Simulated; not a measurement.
# Ru3S2Sn2, a composed functional: a self-consistent calculation at fixed positions

Program: an electronic-structure code (development build), plane waves with its own PAW datasets. The cell is a known structure type with other elements put in, at an estimated volume. It was generated, and needn't be a real material.

## Input

Lengths are in Å, energies in eV and positions fractional. Keys for the starting density, mixing and convergence are left out.

```yaml
crystal:
  lattice:
    - [2.772737, 4.802517, 0.0]
    - [-2.772737, 4.802517, 0.0]
    - [0.0, -3.201674, 4.529414]
  atoms:
    - { symbol: Ru, position: [0.0, 0.0, 0.5] }
    - { symbol: Ru, position: [0.5, 0.0, 0.5] }
    - { symbol: Ru, position: [0.0, 0.5, 0.5] }
    - { symbol: S, position: [0.283, 0.283, 0.849] }
    - { symbol: S, position: [0.717, 0.717, 0.151] }
    - { symbol: Sn, position: [0.5, 0.5, 0.5] }
    - { symbol: Sn, position: [0.0, 0.0, 0.0] }
kpoints:
  mp_grid: { grid: [2, 2, 2], shift: [0, 0, 0] }
magnetization:
  spin_polarized: false
scf:
  occupations: { method: fermi_dirac, width: 0.109 }
hamiltonian:
  pseudopotentials: { kind: paw }
  xc:
    exchange: hjs_pbesol
    correlation: pbesol
    exx: { coeff: 0.249, omega: 0.186 }
basis:
  ecutwfc: 420
```

## Result

The hybrid ran on the mesh above. Its free energy and density were then corrected to a 4×4×4 mesh, by adding the change that a PBEsol run showed between the two meshes.

- Free energy: -31236.9704 eV per cell, -4462.4243 eV per atom (its zero depends on the PAW datasets)
- Valence electrons: 88
- k-points at the start of the run: 4
- Spin: not polarised

Electrons near each atom are the smooth valence density's integral over a sphere (radii in Å: Ru 1.40, S 1.32, Sn 1.40). The spheres may overlap, only waves up to 11 Å⁻¹ are summed, and the values aren't ionic charges.

| Atom | Electrons |
|---|---|
| Ru 1 | 15.59 |
| Ru 2 | 15.59 |
| Ru 3 | 15.59 |
| S 4 | 5.74 |
| S 5 | 5.74 |
| Sn 6 | 12.25 |
| Sn 7 | 12.24 |

Long-wave Fourier components of the smooth valence density, as its integral over the cell times exp(-iG·r), in electrons:

| h k l | d, Å | Re | Im |
|---|---|---|---|
| 0 0 1 | 4.529 | -33.2 | 0.00 |
| 0 1 0 | 4.528 | 11.0 | 0.00 |
| 1 0 0 | 4.528 | 11.0 | 0.00 |
| 1 1 -1 | 4.528 | 11.0 | 0.00 |
| 0 1 -1 | 3.922 | 1.21 | 0.00 |
| 1 0 -1 | 3.922 | 1.21 | 0.00 |
| 1 1 0 | 3.922 | 1.21 | 0.00 |
| 0 1 1 | 2.773 | 9.11 | 0.00 |
| 1 0 1 | 2.773 | 9.11 | 0.00 |
| 1 1 -2 | 2.773 | 9.11 | 0.00 |
| 1 2 -1 | 2.773 | 10.5 | 0.00 |
| 1 -1 0 | 2.773 | 10.5 | 0.00 |
| 2 1 -1 | 2.773 | 10.5 | 0.00 |
| 0 1 -2 | 2.365 | 4.62 | 0.00 |

This state isn't known to be the ground state.
